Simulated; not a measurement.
# RbFeO3, r2SCAN0: a self-consistent calculation at fixed positions

Program: an electronic-structure code (development build), plane waves with its own PAW datasets. The cell is a known structure type with other elements put in, at an estimated volume. It was generated, and needn't be a real material.

## Input

Lengths are in Å, energies in eV and positions fractional. Keys for the starting density, mixing and convergence are left out.

```yaml
crystal:
  lattice:
    - [3.97197357, 0.0, 0.0]
    - [0.0, 3.97197357, 0.0]
    - [0.0, 0.0, 4.27562237]
  atoms:
    - { symbol: Rb, position: [0.0, 0.0, 0.0], spin: 0.0 }
    - { symbol: Fe, position: [0.5, 0.5, 0.5251], spin: 4.0 }
    - { symbol: O, position: [0.5, 0.5, 0.9509], spin: 0.0 }
    - { symbol: O, position: [0.5, 0.0, 0.4742], spin: 0.0 }
    - { symbol: O, position: [0.0, 0.5, 0.4742], spin: 0.0 }
kpoints:
  mp_grid: { grid: [5, 5, 4], shift: [0, 0, 0] }
magnetization:
  spin_polarized: true
scf:
  occupations: { method: fermi_dirac }
hamiltonian:
  pseudopotentials: { kind: paw }
  xc: r2scan0
basis:
  ecutwfc: 500
```

## Result

- Free energy: -9463.4071 eV per cell, -1892.6814 eV per atom (its zero depends on the PAW datasets)
- Energy extrapolated to zero smearing: -9463.4069 eV per cell
- Valence electrons: 43
- k-points at the start of the run: 18
- Spin: collinear
- Total spin moment of the cell: about 7.0 μB

Electrons near each atom are the smooth valence density's integral over a sphere (radii in Å: Rb 1.40, Fe 1.40, O 0.95). The spheres may overlap, only waves up to 11 Å⁻¹ are summed, and the values aren't ionic charges. The spin moments are the program's own, from other spheres that don't overlap.

| Atom | Electrons | Spin moment, μB |
|---|---|---|
| Rb 1 | 7.54 | 0.01 |
| Fe 2 | 15.94 | 3.90 |
| O 3 | 5.53 | 0.86 |
| O 4 | 5.53 | 0.90 |
| O 5 | 5.64 | 0.62 |

Long-wave Fourier components of the smooth valence density, as its integral over the cell times exp(-iG·r), in electrons:

| h k l | d, Å | Re | Im |
|---|---|---|---|
| 0 0 1 | 4.276 | -12.3 | 1.93 |
| 0 1 0 | 3.972 | -12.2 | 0.00 |
| 1 0 0 | 3.972 | -12.1 | 0.00 |
| 0 1 1 | 2.910 | 10.9 | -3.02 |
| 0 1 -1 | 2.910 | 10.9 | 3.02 |
| 1 0 1 | 2.910 | 10.5 | -3.08 |
| 1 0 -1 | 2.910 | 10.5 | 3.08 |
| 1 1 0 | 2.809 | 10.2 | 0.00 |
| 1 -1 0 | 2.809 | 10.2 | 0.00 |
| 1 1 1 | 2.347 | 4.00 | 3.80 |
| 1 1 -1 | 2.347 | 4.00 | -3.80 |
| 1 -1 1 | 2.347 | 4.00 | 3.80 |
| 1 -1 -1 | 2.347 | 4.00 | -3.80 |
| 0 0 2 | 2.138 | 19.3 | 1.12 |

This state isn't known to be the ground state. A hybrid can settle in a wrong state on a partly filled d or f shell, so these values are doubtful.
